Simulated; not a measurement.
# Rb2HgO2, PBEsol: a self-consistent calculation at fixed positions

Program: an electronic-structure code (development build), plane waves with its own PAW datasets. The cell is a known structure type with other elements put in, at an estimated volume. It was generated, and needn't be a real material.

## Input

Lengths are in Å, energies in eV and positions fractional. Keys for the starting density, mixing and convergence are left out.

```yaml
crystal:
  lattice:
    - [0.0, 4.112335, 0.0]
    - [4.112335, 0.0, 0.0]
    - [2.056168, 2.056168, -7.265684]
  atoms:
    - { symbol: Rb, position: [0.331, 0.331, 0.338] }
    - { symbol: Rb, position: [0.669, 0.669, 0.662] }
    - { symbol: Hg, position: [0.0, 0.0, 0.0] }
    - { symbol: O, position: [0.141, 0.141, 0.718] }
    - { symbol: O, position: [0.859, 0.859, 0.282] }
kpoints:
  mp_grid: { grid: [5, 5, 3], shift: [0.0, 0.0, 0.5] }
magnetization:
  spin_polarized: false
scf:
  occupations: { method: fermi_dirac, width: 0.0172 }
  lower_state_search: "off"
hamiltonian:
  pseudopotentials: { kind: paw }
  xc: pbesol
basis:
  ecutwfc: 420
```

## Result

- Free energy: -21223.8014 eV per cell, -4244.7603 eV per atom (its zero depends on the PAW datasets)
- Energy extrapolated to zero smearing: -21223.8014 eV per cell
- Valence electrons: 50
- k-points at the start of the run: 24
- Spin: not polarised

Electrons near each atom are the smooth valence density's integral over a sphere (radii in Å: Rb 1.40, Hg 1.40, O 0.95). The spheres may overlap, only waves up to 11 Å⁻¹ are summed, and the values aren't ionic charges.

| Atom | Electrons |
|---|---|
| Rb 1 | 7.48 |
| Rb 2 | 7.48 |
| Hg 3 | 18.71 |
| O 4 | 5.52 |
| O 5 | 5.52 |

Long-wave Fourier components of the smooth valence density, as its integral over the cell times exp(-iG·r), in electrons:

| h k l | d, Å | Re | Im |
|---|---|---|---|
| 0 0 1 | 7.266 | 7.79 | 0.00 |
| 0 1 0 | 3.957 | 16.2 | 0.00 |
| 0 1 1 | 3.957 | 16.2 | 0.00 |
| 1 0 0 | 3.957 | 16.2 | 0.00 |
| 1 0 1 | 3.957 | 16.2 | 0.00 |
| 0 0 2 | 3.633 | 0.08 | 0.00 |
| 0 1 2 | 3.135 | 13.5 | 0.00 |
| 0 1 -1 | 3.135 | 13.5 | 0.00 |
| 1 0 2 | 3.135 | 13.5 | 0.00 |
| 1 0 -1 | 3.135 | 13.5 | 0.00 |
| 1 1 1 | 2.908 | 28.8 | 0.00 |
| 1 -1 0 | 2.908 | 28.8 | 0.00 |
| 1 1 2 | 2.700 | 5.84 | 0.00 |
| 1 1 0 | 2.700 | 5.84 | 0.00 |

This state isn't known to be the ground state.
